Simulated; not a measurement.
# Cd4O2, r2SCAN: a self-consistent calculation at fixed positions

Program: an electronic-structure code (development build), plane waves with its own PAW datasets. The cell is a known structure type with other elements put in, at an estimated volume. It was generated, and needn't be a real material.

## Input

Lengths are in Å, energies in eV and positions fractional. Keys for the starting density, mixing and convergence are left out.

```yaml
crystal:
  lattice:
    - [4.940109, 0.0, 0.0]
    - [0.0, 4.940109, 0.0]
    - [0.0, 0.0, 4.940109]
  atoms:
    - { symbol: Cd, position: [0.25, 0.25, 0.25] }
    - { symbol: Cd, position: [0.75, 0.75, 0.25] }
    - { symbol: Cd, position: [0.25, 0.75, 0.75] }
    - { symbol: Cd, position: [0.75, 0.25, 0.75] }
    - { symbol: O, position: [0.0, 0.0, 0.0] }
    - { symbol: O, position: [0.5, 0.5, 0.5] }
kpoints:
  mp_grid: { grid: [4, 4, 4], shift: [0.5, 0.5, 0.5] }
magnetization:
  spin_polarized: false
scf:
  occupations: { method: gaussian, width: 0.0374 }
  lower_state_search: "off"
hamiltonian:
  pseudopotentials: { kind: paw }
  xc: r2scan
basis:
  ecutwfc: 500
```

## Result

- Free energy: -34206.7086 eV per cell, -5701.1181 eV per atom (its zero depends on the PAW datasets)
- Energy extrapolated to zero smearing: -34206.7086 eV per cell
- Valence electrons: 92
- k-points at the start of the run: 4
- Spin: not polarised

Electrons near each atom are the smooth valence density's integral over a sphere (radii in Å: Cd 1.40, O 0.95). The spheres may overlap, only waves up to 11 Å⁻¹ are summed, and the values aren't ionic charges.

| Atom | Electrons |
|---|---|
| Cd 1 | 18.74 |
| Cd 2 | 18.74 |
| Cd 3 | 18.74 |
| Cd 4 | 18.74 |
| O 5 | 5.65 |
| O 6 | 5.65 |

Long-wave Fourier components of the smooth valence density, as its integral over the cell times exp(-iG·r), in electrons:

| h k l | d, Å | Re | Im |
|---|---|---|---|
| 0 1 1 | 3.493 | 9.74 | 0.00 |
| 0 1 -1 | 3.493 | 9.74 | 0.00 |
| 1 0 1 | 3.493 | 9.74 | 0.00 |
| 1 0 -1 | 3.493 | 9.74 | 0.00 |
| 1 1 0 | 3.493 | 9.74 | 0.00 |
| 1 -1 0 | 3.493 | 9.74 | 0.00 |
| 1 1 1 | 2.852 | 0.00 | 52.0 |
| 1 1 -1 | 2.852 | 0.00 | -52.0 |
| 1 -1 1 | 2.852 | 0.00 | -52.0 |
| 1 -1 -1 | 2.852 | 0.00 | 52.0 |
| 0 0 2 | 2.470 | -38.7 | 0.00 |
| 0 2 0 | 2.470 | -38.7 | 0.00 |
| 2 0 0 | 2.470 | -38.7 | 0.00 |
| 1 1 2 | 2.017 | 6.03 | 0.00 |

This state isn't known to be the ground state.
